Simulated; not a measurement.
# Ag2Y2, a composed functional: a self-consistent calculation at fixed positions

Program: an electronic-structure code (development build), plane waves with its own PAW datasets. The cell is strained, with displaced atoms. It was generated, and needn't be a real material.

## Input

Lengths are in Å, energies in eV and positions fractional. Keys for the starting density, mixing and convergence are left out.

```yaml
crystal:
  lattice:
    - [3.595342, 0.027161, -3.556398]
    - [0.013752, 3.543238, -0.013409]
    - [3.510299, 0.000343, 3.471354]
  atoms:
    - { symbol: Ag, position: [0.988223, 0.031285, 0.027217] }
    - { symbol: Ag, position: [0.530359, 0.944415, 0.486516] }
    - { symbol: "Y", position: [0.055314, 0.450583, 0.502299] }
    - { symbol: "Y", position: [0.488554, 0.536627, 0.030943] }
kpoints:
  mp_grid: { grid: [4, 5, 4], shift: [0.5, 0.5, 0.0] }
magnetization:
  spin_polarized: false
scf:
  occupations: { method: fermi_dirac }
  lower_state_search: "off"
hamiltonian:
  pseudopotentials: { kind: paw }
  xc: { exchange: { rpbe: 0.56, b88: 0.44 }, correlation: lda }
basis:
  ecutwfc: 420
```

## Result

- Free energy: -23117.7054 eV per cell, -5779.4264 eV per atom (its zero depends on the PAW datasets)
- Energy extrapolated to zero smearing: -23117.6578 eV per cell
- Valence electrons: 60
- k-points at the start of the run: 40
- Spin: not polarised

Electrons near each atom are the smooth valence density's integral over a sphere (radii in Å: Ag 1.40, Y 1.40). The spheres may overlap, only waves up to 11 Å⁻¹ are summed, and the values aren't ionic charges.

| Atom | Electrons |
|---|---|
| Ag 1 | 18.26 |
| Ag 2 | 18.29 |
| Y 3 | 8.96 |
| Y 4 | 8.98 |

Long-wave Fourier components of the smooth valence density, as the integral over the cell of the density times exp(-iG·r), in electrons:

| h k l | d, Å | Re | Im |
|---|---|---|---|
| 1 0 0 | 5.057 | -0.21 | 0.94 |
| 0 0 1 | 4.937 | -0.33 | -5.59 |
| 1 0 1 | 3.552 | 16.1 | 0.13 |
| 0 1 0 | 3.543 | 15.1 | 1.59 |
| 1 0 -1 | 3.513 | 15.3 | -0.02 |
| 1 1 0 | 2.917 | 0.01 | -4.18 |
| 1 -1 0 | 2.887 | 2.12 | 14.2 |
| 0 1 1 | 2.878 | 0.55 | -6.09 |
| 0 1 -1 | 2.878 | 0.17 | -1.75 |
| 2 0 0 | 2.528 | 28.4 | -4.55 |
| 1 1 1 | 2.518 | 29.1 | -2.19 |
| 1 1 -1 | 2.504 | 29.9 | 1.38 |
| 1 -1 1 | 2.499 | 27.8 | -5.82 |
| 1 -1 -1 | 2.485 | 25.4 | -2.20 |

This state isn't known to be the ground state.
